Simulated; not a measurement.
# Tl2H8Na2, a composed functional: a self-consistent calculation at fixed positions

Program: an electronic-structure code (development build), plane waves with its own PAW datasets. The cell is a known structure type with other elements put in, at an estimated volume. It was generated, and needn't be a real material.

## Input

Lengths are in Å, energies in eV and positions fractional. Keys for the starting density, mixing and convergence are left out.

```yaml
crystal:
  lattice:
    - [0.0, 5.464109, 0.0]
    - [5.464109, 0.0, 0.0]
    - [2.732054, 2.732054, -6.173648]
  atoms:
    - { symbol: Tl, position: [0.5, 0.5, 0.0] }
    - { symbol: Tl, position: [0.25, 0.75, 0.5] }
    - { symbol: H, position: [0.311, 0.909, 0.65] }
    - { symbol: H, position: [0.659, 0.289, 0.15] }
    - { symbol: H, position: [0.039, 0.441, 0.65] }
    - { symbol: H, position: [0.191, 0.561, 0.15] }
    - { symbol: H, position: [0.439, 0.341, 0.85] }
    - { symbol: H, position: [0.091, 0.961, 0.35] }
    - { symbol: H, position: [0.711, 0.809, 0.85] }
    - { symbol: H, position: [0.559, 0.689, 0.35] }
    - { symbol: Na, position: [0.0, 0.0, 0.0] }
    - { symbol: Na, position: [0.75, 0.25, 0.5] }
kpoints:
  mp_grid: { grid: [4, 4, 3], shift: [0.5, 0.5, 0.5] }
magnetization:
  spin_polarized: false
scf:
  occupations: { method: fermi_dirac }
  lower_state_search: "off"
hamiltonian:
  pseudopotentials: { kind: paw }
  xc: { exchange: { pbe: 0.79, slater: 0.21 }, correlation: pbesol }
basis:
  ecutwfc: 420
```

## Result

- Free energy: -25842.4669 eV per cell, -2153.5389 eV per atom (its zero depends on the PAW datasets)
- Energy extrapolated to zero smearing: -25842.4669 eV per cell
- Valence electrons: 52
- k-points at the start of the run: 24
- Spin: not polarised

Electrons near each atom are the smooth valence density's integral over a sphere (radii in Å: Tl 1.40, H 0.66, Na 1.40). The spheres may overlap, only waves up to 11 Å⁻¹ are summed, and the values aren't ionic charges.

| Atom | Electrons |
|---|---|
| Tl 1 | 11.64 |
| Tl 2 | 11.64 |
| H 3 | 0.65 |
| H 4 | 0.65 |
| H 5 | 0.65 |
| H 6 | 0.65 |
| H 7 | 0.65 |
| H 8 | 0.65 |
| H 9 | 0.65 |
| H 10 | 0.65 |
| Na 11 | 8.12 |
| Na 12 | 8.12 |

Long-wave Fourier components of the smooth valence density, as its integral over the cell times exp(-iG·r), in electrons:

| h k l | d, Å | Re | Im |
|---|---|---|---|
| 0 1 0 | 4.997 | -3.14 | 3.14 |
| 0 1 1 | 4.997 | -3.14 | -3.14 |
| 1 0 0 | 4.997 | -3.14 | -3.14 |
| 1 0 1 | 4.997 | -3.14 | 3.14 |
| 0 1 -1 | 3.288 | -1.71 | -1.71 |
| 1 0 -1 | 3.288 | -1.71 | 1.71 |
| 0 1 2 | 3.288 | -1.71 | 1.71 |
| 1 0 2 | 3.288 | -1.71 | -1.71 |
| 1 1 0 | 3.275 | 28.9 | 0.00 |
| 1 -1 1 | 3.275 | 28.9 | 0.00 |
| 1 -1 -1 | 3.275 | 28.9 | 0.00 |
| 1 1 2 | 3.275 | 28.9 | 0.00 |
| 0 0 2 | 3.087 | 25.8 | 0.00 |
| 0 2 1 | 2.732 | 22.1 | 0.00 |

This state isn't known to be the ground state.
